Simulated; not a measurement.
# RbCd4As3, a composed functional: a self-consistent calculation at fixed positions

Program: an electronic-structure code (development build), plane waves with its own PAW datasets. The cell is a slab in vacuum. It was generated, and needn't be a real material.

## Input

Lengths are in Å, energies in eV and positions fractional. Keys for the starting density, mixing and convergence are left out.

```yaml
crystal:
  lattice:
    - [13.148626, 0.0, 0.0]
    - [-0.652163, 4.323364, 0.0]
    - [0.0, 0.0, 20.13286512]
  atoms:
    - { symbol: Rb, position: [0.518402, 0.265903, 0.48446085] }
    - { symbol: Cd, position: [0.285591, 0.68598, 0.56408422] }
    - { symbol: Cd, position: [0.755922, 0.423273, 0.57780475] }
    - { symbol: Cd, position: [0.938836, 0.003212, 0.50553993] }
    - { symbol: Cd, position: [0.102254, 0.571614, 0.44567674] }
    - { symbol: As, position: [0.702949, 0.869804, 0.53023016] }
    - { symbol: As, position: [0.306058, 0.668387, 0.42219525] }
    - { symbol: As, position: [0.015584, 0.557449, 0.57544002] }
kpoints:
  mp_grid: { grid: [2, 4, 1], shift: [0.0, 0.0, 0.0] }
magnetization:
  spin_polarized: false
scf:
  occupations: { method: fermi_dirac }
  lower_state_search: "off"
hamiltonian:
  pseudopotentials: { kind: paw }
  xc:
    exchange: { pbe: { weight: 1.0, kappa: 0.462, mu: 0.2261 } }
    correlation: lda
efield:
  axis: 3
  dipole_correction: true
basis:
  ecutwfc: 420
```

## Result

- Free energy: -51178.0578 eV per cell, -6397.2572 eV per atom (its zero depends on the PAW datasets)
- Energy extrapolated to zero smearing: -51177.9818 eV per cell
- Valence electrons: 134
- k-points at the start of the run: 6
- Spin: not polarised

Electrons near each atom are the smooth valence density's integral over a sphere (radii in Å: Rb 1.40, Cd 1.40, As 1.40). The spheres may overlap, only waves up to 11 Å⁻¹ are summed, and the values aren't ionic charges.

| Atom | Electrons |
|---|---|
| Rb 1 | 7.45 |
| Cd 2 | 18.58 |
| Cd 3 | 18.81 |
| Cd 4 | 18.64 |
| Cd 5 | 18.64 |
| As 6 | 14.10 |
| As 7 | 13.73 |
| As 8 | 13.79 |

Long-wave Fourier components of the smooth valence density, as its integral over the cell times exp(-iG·r), in electrons:

| h k l | d, Å | Re | Im |
|---|---|---|---|
| 0 0 1 | 20.133 | -124 | 12.9 |
| 1 0 0 | 13.002 | 26.9 | -4.12 |
| 1 0 1 | 10.922 | -39.3 | 5.74 |
| 1 0 -1 | 10.922 | -11.0 | -0.47 |
| 0 0 2 | 10.066 | 95.9 | -22.5 |
| 1 0 2 | 7.960 | 45.1 | -3.37 |
| 1 0 -2 | 7.960 | -4.16 | 6.20 |
| 0 0 3 | 6.711 | -58.1 | 26.7 |
| 2 0 0 | 6.501 | -17.8 | 1.30 |
| 2 0 1 | 6.186 | 11.5 | -8.70 |
| 2 0 -1 | 6.186 | 17.8 | 6.88 |
| 1 0 3 | 5.963 | -43.2 | -2.71 |
| 1 0 -3 | 5.963 | 15.2 | -11.2 |
| 2 0 2 | 5.461 | 0.03 | 14.4 |

This state isn't known to be the ground state.
